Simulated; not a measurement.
# ScO6Rb2K, PBE: a self-consistent calculation at fixed positions

Program: an electronic-structure code (development build), plane waves with its own PAW datasets. The cell is a known structure type with other elements put in, at an estimated volume. It was generated, and needn't be a real material.

## Input

Lengths are in Å, energies in eV and positions fractional. Keys for the starting density, mixing and convergence are left out.

```yaml
crystal:
  lattice:
    - [0.0, 4.377607, 4.377607]
    - [4.377607, 0.0, 4.377607]
    - [4.377607, 4.377607, 0.0]
  atoms:
    - { symbol: Sc, position: [0.0, 0.0, 0.0] }
    - { symbol: O, position: [0.78, 0.22, 0.22] }
    - { symbol: O, position: [0.22, 0.78, 0.22] }
    - { symbol: O, position: [0.22, 0.78, 0.78] }
    - { symbol: O, position: [0.78, 0.22, 0.78] }
    - { symbol: O, position: [0.22, 0.22, 0.78] }
    - { symbol: O, position: [0.78, 0.78, 0.22] }
    - { symbol: Rb, position: [0.25, 0.25, 0.25] }
    - { symbol: Rb, position: [0.75, 0.75, 0.75] }
    - { symbol: K, position: [0.5, 0.5, 0.5] }
kpoints:
  mp_grid: { grid: [4, 4, 4], shift: [0.0, 0.0, 0.0] }
magnetization:
  spin_polarized: false
scf:
  occupations: { method: fermi_dirac }
  lower_state_search: "off"
hamiltonian:
  pseudopotentials: { kind: paw }
  xc: pbe
basis:
  ecutwfc: 420
```

## Result

- Free energy: -13605.5117 eV per cell, -1360.5512 eV per atom (its zero depends on the PAW datasets)
- Energy extrapolated to zero smearing: -13605.1878 eV per cell
- Valence electrons: 74
- k-points at the start of the run: 8
- Spin: not polarised

Electrons near each atom are the smooth valence density's integral over a sphere (radii in Å: Sc 1.40, O 0.95, Rb 1.40, K 1.40). The spheres may overlap, only waves up to 11 Å⁻¹ are summed, and the values aren't ionic charges.

| Atom | Electrons |
|---|---|
| Sc 1 | 11.34 |
| O 2 | 5.43 |
| O 3 | 5.43 |
| O 4 | 5.43 |
| O 5 | 5.43 |
| O 6 | 5.43 |
| O 7 | 5.43 |
| Rb 8 | 7.46 |
| Rb 9 | 7.46 |
| K 10 | 8.04 |

Long-wave Fourier components of the smooth valence density, as its integral over the cell times exp(-iG·r), in electrons:

| h k l | d, Å | Re | Im |
|---|---|---|---|
| 0 0 1 | 5.055 | 7.75 | 0.00 |
| 0 1 0 | 5.055 | 7.75 | 0.00 |
| 1 0 0 | 5.055 | 7.75 | 0.00 |
| 1 1 1 | 5.055 | 7.75 | 0.00 |
| 0 1 1 | 4.378 | 14.1 | 0.00 |
| 1 0 1 | 4.378 | 14.1 | 0.00 |
| 1 1 0 | 4.378 | 14.1 | 0.00 |
| 0 1 -1 | 3.095 | 12.7 | 0.00 |
| 1 0 -1 | 3.095 | 12.7 | 0.00 |
| 1 1 2 | 3.095 | 12.7 | 0.00 |
| 1 -1 0 | 3.095 | 12.7 | 0.00 |
| 1 2 1 | 3.095 | 12.7 | 0.00 |
| 2 1 1 | 3.095 | 12.7 | 0.00 |
| 0 1 2 | 2.640 | -0.08 | 0.00 |

This state isn't known to be the ground state.
